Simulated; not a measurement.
# V4Os4, r2SCAN: a self-consistent calculation at fixed positions

Program: an electronic-structure code (development build), plane waves with its own PAW datasets. The cell is disordered. It was generated, and needn't be a real material.

## Input

Lengths are in Å, energies in eV and positions fractional. Keys for the starting density, mixing and convergence are left out.

```yaml
crystal:
  lattice:
    - [5.225752, 0.454455, -1.542196]
    - [-0.968221, 4.562974, -0.45564]
    - [0.307085, -0.275151, 5.087034]
  atoms:
    - { symbol: V, position: [0.092397, 0.173435, 0.440405] }
    - { symbol: V, position: [0.423136, 0.373439, 0.89877] }
    - { symbol: V, position: [0.750606, 0.018059, 0.988624] }
    - { symbol: V, position: [0.27468, 0.714814, 0.565892] }
    - { symbol: Os, position: [0.845688, 0.580592, 0.227704] }
    - { symbol: Os, position: [0.834155, 0.560762, 0.707568] }
    - { symbol: Os, position: [0.21298, 0.823222, 0.058922] }
    - { symbol: Os, position: [0.614818, 0.067354, 0.488924] }
kpoints:
  mp_grid: { grid: [4, 4, 4], shift: [0.0, 0.0, 0.5] }
magnetization:
  spin_polarized: false
scf:
  occupations: { method: fermi_dirac }
  lower_state_search: "off"
hamiltonian:
  pseudopotentials: { kind: paw }
  xc: r2scan
basis:
  ecutwfc: 500
```

## Result

- Free energy: -57255.7197 eV per cell, -7156.9650 eV per atom (its zero depends on the PAW datasets)
- Energy extrapolated to zero smearing: -57255.5757 eV per cell
- Valence electrons: 116
- k-points at the start of the run: 32
- Spin: not polarised

Electrons near each atom are the smooth valence density's integral over a sphere (radii in Å: V 1.40, Os 1.40). The spheres may overlap, only waves up to 11 Å⁻¹ are summed, and the values aren't ionic charges.

| Atom | Electrons |
|---|---|
| V 1 | 12.44 |
| V 2 | 12.30 |
| V 3 | 12.51 |
| V 4 | 12.56 |
| Os 5 | 15.19 |
| Os 6 | 15.20 |
| Os 7 | 15.08 |
| Os 8 | 14.98 |

Long-wave Fourier components of the smooth valence density, as its integral over the cell times exp(-iG·r), in electrons:

| h k l | d, Å | Re | Im |
|---|---|---|---|
| 1 0 0 | 5.277 | 5.03 | 7.03 |
| 0 0 1 | 4.881 | -2.88 | 1.73 |
| 0 1 0 | 4.585 | 0.16 | 8.89 |
| 1 0 -1 | 4.127 | -3.15 | 11.2 |
| 1 -1 0 | 3.711 | -14.1 | -10.7 |
| 0 1 -1 | 3.707 | -4.00 | 14.6 |
| 1 1 0 | 3.256 | 0.47 | 5.34 |
| 1 0 1 | 3.210 | -2.48 | -7.37 |
| 1 1 -1 | 3.157 | 17.1 | 9.48 |
| 0 1 1 | 3.067 | -0.32 | -2.51 |
| 1 -1 -1 | 2.985 | 9.16 | -8.89 |
| 1 -1 1 | 2.924 | 7.04 | -5.65 |
| 2 0 0 | 2.639 | -20.0 | 4.42 |
| 2 0 -1 | 2.606 | 1.03 | 13.2 |

This state isn't known to be the ground state.
